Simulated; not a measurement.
# Br2Li2O4H8, PBE: a self-consistent calculation at fixed positions

Program: an electronic-structure code (development build), plane waves with its own PAW datasets. The cell is disordered. It was generated, and needn't be a real material.

## Input

Lengths are in Å, energies in eV and positions fractional. Keys for the starting density, mixing and convergence are left out.

```yaml
crystal:
  lattice:
    - [6.912886, 0.294565, 0.297029]
    - [0.468673, 5.126546, 0.150954]
    - [-0.186504, 0.496983, 5.536989]
  atoms:
    - { symbol: Br, position: [0.454724, 0.900394, 0.519645] }
    - { symbol: Br, position: [0.762427, 0.409949, 0.64368] }
    - { symbol: Li, position: [0.203049, 0.442093, 0.612811] }
    - { symbol: Li, position: [0.466663, 0.58998, 0.040729] }
    - { symbol: O, position: [0.875095, 0.659885, 0.008128] }
    - { symbol: O, position: [0.080276, 0.00939, 0.002733] }
    - { symbol: O, position: [0.838219, 0.255882, 0.161766] }
    - { symbol: O, position: [0.379358, 0.110485, 0.975694] }
    - { symbol: H, position: [0.811258, 0.982827, 0.519239] }
    - { symbol: H, position: [0.721807, 0.814111, 0.260312] }
    - { symbol: H, position: [0.506803, 0.329935, 0.416988] }
    - { symbol: H, position: [0.179508, 0.822415, 0.303907] }
    - { symbol: H, position: [0.667228, 0.947186, 0.975079] }
    - { symbol: H, position: [0.591021, 0.131508, 0.184495] }
    - { symbol: H, position: [0.1687, 0.35983, 0.064013] }
    - { symbol: H, position: [0.93711, 0.900271, 0.284849] }
kpoints:
  mp_grid: { grid: [3, 4, 3], shift: [0.0, 0.5, 0.5] }
magnetization:
  spin_polarized: false
scf:
  occupations: { method: fermi_dirac }
  lower_state_search: "off"
hamiltonian:
  pseudopotentials: { kind: paw }
  xc: pbe
basis:
  ecutwfc: 420
```

## Result

- Free energy: -8348.3526 eV per cell, -521.7720 eV per atom (its zero depends on the PAW datasets)
- Energy extrapolated to zero smearing: -8348.2314 eV per cell
- Valence electrons: 52
- k-points at the start of the run: 18
- Spin: not polarised

Electrons near each atom are the smooth valence density's integral over a sphere (radii in Å: Br 1.40, Li 1.40, O 0.95, H 0.66). The spheres may overlap, only waves up to 11 Å⁻¹ are summed, and the values aren't ionic charges.

| Atom | Electrons |
|---|---|
| Br 1 | 5.92 |
| Br 2 | 5.84 |
| Li 3 | 2.22 |
| Li 4 | 2.28 |
| O 5 | 5.20 |
| O 6 | 5.17 |
| O 7 | 5.19 |
| O 8 | 5.28 |
| H 9 | 0.43 |
| H 10 | 0.41 |
| H 11 | 0.48 |
| H 12 | 0.44 |
| H 13 | 0.41 |
| H 14 | 0.42 |
| H 15 | 0.40 |
| H 16 | 0.41 |

Long-wave Fourier components of the smooth valence density, as its integral over the cell times exp(-iG·r), in electrons:

| h k l | d, Å | Re | Im |
|---|---|---|---|
| 1 0 0 | 6.863 | 0.68 | 5.28 |
| 0 0 1 | 5.525 | 11.1 | -2.07 |
| 0 1 0 | 5.070 | 4.87 | -3.70 |
| 1 1 0 | 4.367 | -1.91 | -8.12 |
| 1 0 -1 | 4.309 | 4.82 | 1.61 |
| 1 0 1 | 4.299 | 9.85 | -3.50 |
| 0 1 1 | 3.969 | 3.68 | -4.99 |
| 1 -1 0 | 3.840 | -3.06 | -7.45 |
| 1 1 1 | 3.600 | -0.44 | -4.77 |
| 0 1 -1 | 3.539 | 5.19 | 1.38 |
| 2 0 0 | 3.431 | -0.30 | 10.5 |
| 1 -1 -1 | 3.292 | 4.39 | -9.02 |
| 1 1 -1 | 3.275 | -2.01 | 3.31 |
| 2 1 0 | 3.037 | 7.32 | 3.25 |

This state isn't known to be the ground state.
